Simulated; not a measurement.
# RuNaH2, LDA with spin-orbit coupling: a self-consistent calculation at fixed positions

Program: an electronic-structure code (development build), plane waves with its own PAW datasets. The cell is a known structure type with other elements put in, at an estimated volume. It was generated, and needn't be a real material.

## Input

Lengths are in Å, energies in eV and positions fractional. Keys for the starting density, mixing and convergence are left out.

```yaml
crystal:
  lattice:
    - [1.47487549, 2.55455869, 0.0]
    - [-1.47487549, 2.55455869, 0.0]
    - [0.0, -1.70303548, 5.37259482]
  atoms:
    - { symbol: Ru, position: [0.5, 0.5, 0.5], spin: 2, spin_axis: [0.0, -0.30217, 0.95325] }
    - { symbol: Na, position: [0.0, 0.0, 0.0] }
    - { symbol: H, position: [0.235, 0.235, 0.705] }
    - { symbol: H, position: [0.765, 0.765, 0.295] }
kpoints:
  mp_grid: { grid: [7, 7, 4], shift: [0.0, 0.0, 0.0] }
magnetization:
  noncollinear: true
  spin_orbit: true
scf:
  occupations: { method: fermi_dirac }
hamiltonian:
  pseudopotentials: { kind: paw_fr }
  xc: lda
basis:
  ecutwfc: 420
```

## Result

- Free energy: -7257.2907 eV per cell, -1814.3227 eV per atom (its zero depends on the PAW datasets)
- Energy extrapolated to zero smearing: -7257.2631 eV per cell
- Valence electrons: 27
- k-points at the start of the run: 60
- Spin: spinor wavefunctions, with every site's spin moment under 0.01 μB

Electrons near each atom are the smooth valence density's integral over a sphere (radii in Å: Ru 1.40, Na 1.40, H 0.66). The spheres may overlap, only waves up to 11 Å⁻¹ are summed, and the values aren't ionic charges.

| Atom | Electrons |
|---|---|
| Ru 1 | 15.04 |
| Na 2 | 8.46 |
| H 3 | 0.61 |
| H 4 | 0.61 |

Long-wave Fourier components of the smooth valence density, as its integral over the cell times exp(-iG·r), in electrons:

| h k l | d, Å | Re | Im |
|---|---|---|---|
| 0 0 1 | 5.373 | -6.10 | 0.00 |
| 0 0 2 | 2.686 | 13.8 | 0.00 |
| 0 1 0 | 2.523 | -1.79 | 0.00 |
| 1 0 0 | 2.523 | -1.79 | 0.00 |
| 1 1 -1 | 2.523 | -1.79 | 0.00 |
| 1 1 0 | 2.435 | 12.7 | 0.00 |
| 0 1 -1 | 2.435 | 12.7 | 0.00 |
| 1 0 -1 | 2.435 | 12.7 | 0.00 |
| 0 1 1 | 2.158 | 12.9 | 0.00 |
| 1 0 1 | 2.158 | 12.9 | 0.00 |
| 1 1 -2 | 2.158 | 12.9 | 0.00 |
| 1 1 1 | 2.002 | -0.09 | 0.00 |
| 0 1 -2 | 2.002 | -0.09 | 0.00 |
| 1 0 -2 | 2.002 | -0.09 | 0.00 |

This state isn't known to be the ground state.
